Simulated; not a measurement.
# Cu4S4, r2SCAN +U: a self-consistent calculation at fixed positions

Program: an electronic-structure code (development build), plane waves with its own PAW datasets. The cell is a known structure type with other elements put in, at an estimated volume. It was generated, and needn't be a real material.

## Input

Lengths are in Å, energies in eV and positions fractional. Keys for the starting density, mixing and convergence are left out.

```yaml
crystal:
  lattice:
    - [2.86848223, 0.0, 0.0]
    - [0.0, 3.72038971, 0.0]
    - [0.0, 0.0, 12.64859624]
  atoms:
    - { symbol: Cu, position: [0.25, 0.75, 0.22635] }
    - { symbol: Cu, position: [0.25, 0.75, 0.72635] }
    - { symbol: Cu, position: [0.75, 0.25, 0.27365] }
    - { symbol: Cu, position: [0.75, 0.25, 0.77365] }
    - { symbol: S, position: [0.25, 0.25, 0.11065] }
    - { symbol: S, position: [0.25, 0.25, 0.61065] }
    - { symbol: S, position: [0.75, 0.75, 0.38935] }
    - { symbol: S, position: [0.75, 0.75, 0.88935] }
kpoints:
  mp_grid: { grid: [6, 5, 2], shift: [0.5, 0.5, 0.0] }
magnetization:
  spin_polarized: false
scf:
  occupations: { method: fermi_dirac, width: 0.0948 }
hamiltonian:
  pseudopotentials: { kind: paw }
  xc: r2scan
  hubbard:
    projectors: all-electron-ortho-atomic
    sites: [{ species: Cu, l: d, u_eff: 5.9 }]
basis:
  ecutwfc: 500
```

## Result

- Free energy: -30145.2678 eV per cell, -3768.1585 eV per atom (its zero depends on the PAW datasets)
- Energy extrapolated to zero smearing: -30145.2149 eV per cell
- Valence electrons: 100
- k-points at the start of the run: 18
- Spin: not polarised

Electrons near each atom are the smooth valence density's integral over a sphere (radii in Å: Cu 1.40, S 1.32). The spheres may overlap, only waves up to 11 Å⁻¹ are summed, and the values aren't ionic charges.

| Atom | Electrons |
|---|---|
| Cu 1 | 18.83 |
| Cu 2 | 18.83 |
| Cu 3 | 18.83 |
| Cu 4 | 18.83 |
| S 5 | 5.16 |
| S 6 | 5.16 |
| S 7 | 5.16 |
| S 8 | 5.16 |

Eigenvalues of the Hubbard occupation matrices (for one spin):

- Cu 1 3d: 0.96 0.99 0.99 0.99 0.99
- Cu 2 3d: 0.96 0.99 0.99 0.99 0.99
- Cu 3 3d: 0.96 0.99 0.99 0.99 0.99
- Cu 4 3d: 0.96 0.99 0.99 0.99 0.99

Long-wave Fourier components of the smooth valence density, as the integral over the cell of the density times exp(-iG·r), in electrons:

| h k l | d, Å | Re | Im |
|---|---|---|---|
| 0 0 2 | 6.324 | -64.2 | 0.00 |
| 0 1 2 | 3.207 | 6.54 | 0.00 |
| 0 1 -2 | 3.207 | -6.54 | 0.00 |
| 0 0 4 | 3.162 | 39.2 | 0.00 |
| 1 0 2 | 2.612 | -23.7 | 0.00 |
| 1 0 -2 | 2.612 | 23.7 | 0.00 |
| 0 1 4 | 2.409 | -31.2 | 0.00 |
| 0 1 -4 | 2.409 | 31.2 | 0.00 |
| 1 1 0 | 2.272 | 44.9 | 0.00 |
| 1 -1 0 | 2.272 | -44.9 | 0.00 |
| 1 1 2 | 2.138 | -46.8 | 0.00 |
| 1 1 -2 | 2.138 | -46.8 | 0.00 |
| 1 -1 2 | 2.138 | 46.8 | 0.00 |
| 1 -1 -2 | 2.138 | 46.8 | 0.00 |

This state isn't known to be the ground state.
